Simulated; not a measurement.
# Mg2Si2Ce, r2SCAN: a self-consistent calculation at fixed positions

Program: an electronic-structure code (development build), plane waves with its own PAW datasets. The cell is a slab in vacuum. It was generated, and needn't be a real material.

## Input

Lengths are in Å, energies in eV and positions fractional. Keys for the starting density, mixing and convergence are left out.

```yaml
crystal:
  lattice:
    - [6.874058, 0.0, 0.0]
    - [0.067571, -4.126091, 0.0]
    - [0.0, 0.0, 16.10845]
  atoms:
    - { symbol: Mg, position: [0.556659, 0.9971, 0.026581] }
    - { symbol: Mg, position: [0.732251, 0.544824, 0.108777] }
    - { symbol: Si, position: [0.076573, 0.507365, 0.165724] }
    - { symbol: Si, position: [0.415647, 0.50147, 0.069494] }
    - { symbol: Ce, position: [0.053611, 0.043215, 0.018939] }
kpoints:
  mp_grid: { grid: [3, 4, 1], shift: [0.5, 0.5, 0.0] }
magnetization:
  spin_polarized: false
scf:
  occupations: { method: fermi_dirac }
  lower_state_search: standard
hamiltonian:
  pseudopotentials: { kind: paw }
  xc: r2scan
basis:
  ecutwfc: 500
```

## Result

- Free energy: -11715.9942 eV per cell, -2343.1988 eV per atom (its zero depends on the PAW datasets)
- Energy extrapolated to zero smearing: -11715.8314 eV per cell
- Valence electrons: 40
- k-points at the start of the run: 6
- Spin: not polarised

Electrons near each atom are the smooth valence density's integral over a sphere (radii in Å: Mg 1.40, Si 1.40, Ce 1.40). The spheres may overlap, only waves up to 11 Å⁻¹ are summed, and the values aren't ionic charges.

| Atom | Electrons |
|---|---|
| Mg 1 | 9.24 |
| Mg 2 | 9.20 |
| Si 3 | 2.93 |
| Si 4 | 3.37 |
| Ce 5 | 9.26 |

Long-wave Fourier components of the smooth valence density, as its integral over the cell times exp(-iG·r), in electrons:

| h k l | d, Å | Re | Im |
|---|---|---|---|
| 0 0 1 | 16.108 | 34.1 | -14.3 |
| 0 0 2 | 8.054 | 21.2 | -20.4 |
| 1 0 0 | 6.873 | -0.52 | 5.92 |
| 1 0 1 | 6.322 | 2.26 | 4.49 |
| 1 0 -1 | 6.322 | -5.35 | 5.24 |
| 0 0 3 | 5.370 | 9.81 | -17.9 |
| 1 0 2 | 5.228 | 3.60 | 2.98 |
| 1 0 -2 | 5.228 | -9.46 | 0.45 |
| 1 0 3 | 4.231 | 4.27 | 1.04 |
| 1 0 -3 | 4.231 | -9.07 | -6.40 |
| 0 1 0 | 4.126 | 2.71 | 0.67 |
| 0 0 4 | 4.027 | 3.71 | -12.0 |
| 0 1 1 | 3.997 | 6.57 | 5.23 |
| 0 1 -1 | 3.997 | 4.08 | -4.89 |

This state isn't known to be the ground state.
